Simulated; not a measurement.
# Co2S2Sb, a composed functional: a self-consistent calculation at fixed positions

Program: an electronic-structure code (development build), plane waves with its own PAW datasets. The cell is a known structure type with other elements put in, at an estimated volume. It was generated, and needn't be a real material.

## Input

Lengths are in Å, energies in eV and positions fractional. Keys for the starting density, mixing and convergence are left out.

```yaml
crystal:
  lattice:
    - [0.0, 3.811386, 0.0]
    - [3.811386, 0.0, 0.0]
    - [1.905693, 1.905693, -6.417642]
  atoms:
    - { symbol: Co, position: [0.75, 0.25, 0.5], spin: 3.0 }
    - { symbol: Co, position: [0.25, 0.75, 0.5], spin: 3.0 }
    - { symbol: S, position: [0.36, 0.36, 0.28] }
    - { symbol: S, position: [0.64, 0.64, 0.72] }
    - { symbol: Sb, position: [0.0, 0.0, 0.0] }
kpoints:
  mp_grid: { grid: [5, 5, 3], shift: [0, 0, 0] }
magnetization:
  spin_polarized: true
scf:
  occupations: { method: gaussian, width: 0.0424 }
hamiltonian:
  pseudopotentials: { kind: paw }
  xc:
    exchange: pbe
    correlation: pbe
    exx: { coeff: 0.13, omega: 0.337 }
basis:
  ecutwfc: 420
```

## Result

- Free energy: -18540.8638 eV per cell, -3708.1728 eV per atom (its zero depends on the PAW datasets)
- Energy extrapolated to zero smearing: -18540.8625 eV per cell
- Valence electrons: 61
- k-points at the start of the run: 24
- Spin: collinear
- Total spin moment of the cell: about 3.7 μB

Electrons near each atom are the smooth valence density's integral over a sphere (radii in Å: Co 1.39, S 1.32, Sb 1.40). The spheres may overlap, only waves up to 11 Å⁻¹ are summed, and the values aren't ionic charges. The spin moments are the program's own, from other spheres that don't overlap.

| Atom | Electrons | Spin moment, μB |
|---|---|---|
| Co 1 | 16.60 | 2.04 |
| Co 2 | 16.60 | 2.04 |
| S 3 | 5.40 | 0.07 |
| S 4 | 5.40 | 0.07 |
| Sb 5 | 12.74 | -0.31 |

Long-wave Fourier components of the smooth valence density, as its integral over the cell times exp(-iG·r), in electrons:

| h k l | d, Å | Re | Im |
|---|---|---|---|
| 0 0 1 | 6.418 | -20.3 | 0.00 |
| 0 1 0 | 3.654 | 5.70 | 0.00 |
| 0 1 1 | 3.654 | 5.69 | 0.00 |
| 1 0 0 | 3.654 | 5.70 | 0.00 |
| 1 0 1 | 3.654 | 5.69 | 0.00 |
| 0 0 2 | 3.209 | 29.9 | 0.00 |
| 0 1 2 | 2.846 | 12.5 | 0.00 |
| 0 1 -1 | 2.846 | 12.5 | 0.00 |
| 1 0 2 | 2.846 | 12.5 | 0.00 |
| 1 0 -1 | 2.846 | 12.5 | 0.00 |
| 1 1 1 | 2.695 | -11.4 | 0.00 |
| 1 -1 0 | 2.695 | -11.4 | 0.00 |
| 1 1 0 | 2.485 | 29.2 | 0.00 |
| 1 1 2 | 2.485 | 29.2 | 0.00 |

This state isn't known to be the ground state.
